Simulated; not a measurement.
# Te2SbAg, r2SCAN: a self-consistent calculation at fixed positions

Program: an electronic-structure code (development build), plane waves with its own PAW datasets. The cell is a known structure type with other elements put in, then strained and with its atoms displaced. It was generated, and needn't be a real material.

## Input

Lengths are in Å, energies in eV and positions fractional. Keys for the starting density, mixing and convergence are left out.

```yaml
crystal:
  lattice:
    - [2.089933, 3.562646, -0.04487]
    - [-2.116524, 3.577999, -0.050719]
    - [0.019131, -2.47709, 7.37754]
  atoms:
    - { symbol: Te, position: [0.214923, 0.281236, 0.733828] }
    - { symbol: Te, position: [0.745369, 0.755257, 0.267396] }
    - { symbol: Sb, position: [0.499272, 0.493592, 0.494367] }
    - { symbol: Ag, position: [0.010392, 0.99547, 0.02743] }
kpoints:
  mp_grid: { grid: [5, 5, 3], shift: [0.0, 0.5, 0.0] }
magnetization:
  spin_polarized: false
scf:
  occupations: { method: fermi_dirac }
  lower_state_search: "off"
hamiltonian:
  pseudopotentials: { kind: paw }
  xc: r2scan
basis:
  ecutwfc: 500
```

## Result

- Free energy: -28092.7171 eV per cell, -7023.1793 eV per atom (its zero depends on the PAW datasets)
- Energy extrapolated to zero smearing: -28092.7053 eV per cell
- Valence electrons: 66
- k-points at the start of the run: 38
- Spin: not polarised

Electrons near each atom are the smooth valence density's integral over a sphere (radii in Å: Te 1.40, Sb 1.40, Ag 1.40). The spheres may overlap, only waves up to 11 Å⁻¹ are summed, and the values aren't ionic charges.

| Atom | Electrons |
|---|---|
| Te 1 | 14.12 |
| Te 2 | 14.18 |
| Sb 3 | 13.04 |
| Ag 4 | 17.90 |

Long-wave Fourier components of the smooth valence density, as the integral over the cell of the density times exp(-iG·r), in electrons:

| h k l | d, Å | Re | Im |
|---|---|---|---|
| 0 0 1 | 7.344 | 0.91 | -3.46 |
| 0 0 2 | 3.672 | 2.19 | -3.98 |
| 0 1 0 | 3.578 | 2.35 | 0.24 |
| 1 0 0 | 3.558 | 6.07 | -0.75 |
| 1 1 -1 | 3.538 | 5.88 | 1.83 |
| 0 1 -1 | 3.469 | 2.85 | 5.11 |
| 1 0 -1 | 3.444 | 2.72 | -1.50 |
| 1 1 0 | 3.369 | 2.65 | -0.29 |
| 1 1 -2 | 3.032 | 39.6 | 3.98 |
| 0 1 1 | 3.012 | 40.1 | -3.39 |
| 1 0 1 | 3.005 | 39.4 | -0.42 |
| 0 1 -2 | 2.826 | 7.98 | 4.15 |
| 1 0 -2 | 2.809 | 5.28 | 4.15 |
| 1 1 1 | 2.738 | 5.48 | -3.11 |

This state isn't known to be the ground state.
